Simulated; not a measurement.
# Y2Ge2Ti, PBE: a self-consistent calculation at fixed positions

Program: an electronic-structure code (development build), plane waves with its own PAW datasets. The cell is a crystal's, with a point defect. It was generated, and needn't be a real material.

## Input

Lengths are in Å, energies in eV and positions fractional. Keys for the starting density, mixing and convergence are left out.

```yaml
crystal:
  lattice:
    - [3.99392, 0.069614, -0.042179]
    - [0.069614, 4.073259, 0.025888]
    - [-0.079483, 0.048783, 7.652443]
  atoms:
    - { symbol: "Y", position: [0.219044, 0.253565, 0.66079] }
    - { symbol: "Y", position: [0.712211, 0.693061, 0.317383] }
    - { symbol: Ge, position: [0.256676, 0.270777, 0.242945] }
    - { symbol: Ge, position: [0.772495, 0.674396, 0.754048] }
    - { symbol: Ti, position: [0.736116, 0.244715, 0.030094] }
kpoints:
  mp_grid: { grid: [5, 5, 3], shift: [0.5, 0.0, 0.0] }
magnetization:
  spin_polarized: false
scf:
  occupations: { method: fermi_dirac }
  lower_state_search: "off"
hamiltonian:
  pseudopotentials: { kind: paw }
  xc: pbe
basis:
  ecutwfc: 420
```

## Result

- Free energy: -18787.9672 eV per cell, -3757.5934 eV per atom (its zero depends on the PAW datasets)
- Energy extrapolated to zero smearing: -18787.8494 eV per cell
- Valence electrons: 62
- k-points at the start of the run: 38
- Spin: not polarised

Electrons near each atom are the smooth valence density's integral over a sphere (radii in Å: Y 1.40, Ge 1.40, Ti 1.40). The spheres may overlap, only waves up to 11 Å⁻¹ are summed, and the values aren't ionic charges.

| Atom | Electrons |
|---|---|
| Y 1 | 8.93 |
| Y 2 | 9.01 |
| Ge 3 | 13.22 |
| Ge 4 | 13.02 |
| Ti 5 | 10.78 |

Long-wave Fourier components of the smooth valence density, as its integral over the cell times exp(-iG·r), in electrons:

| h k l | d, Å | Re | Im |
|---|---|---|---|
| 0 0 1 | 7.651 | 2.66 | -2.68 |
| 0 1 0 | 4.071 | -9.09 | -10.4 |
| 1 0 0 | 3.991 | 0.05 | 8.56 |
| 0 0 2 | 3.825 | -21.4 | -4.63 |
| 0 1 1 | 3.614 | -9.95 | -9.05 |
| 0 1 -1 | 3.574 | 12.1 | -5.69 |
| 1 0 -1 | 3.570 | 8.19 | 4.06 |
| 1 0 1 | 3.508 | -9.63 | 12.9 |
| 1 1 0 | 2.901 | -20.3 | -4.27 |
| 0 1 2 | 2.806 | -4.71 | -7.58 |
| 1 -1 0 | 2.802 | 19.2 | -4.51 |
| 1 0 -2 | 2.792 | 5.40 | 6.59 |
| 0 1 -2 | 2.769 | 18.2 | -4.73 |
| 1 0 2 | 2.733 | -7.50 | 3.83 |

This state isn't known to be the ground state.
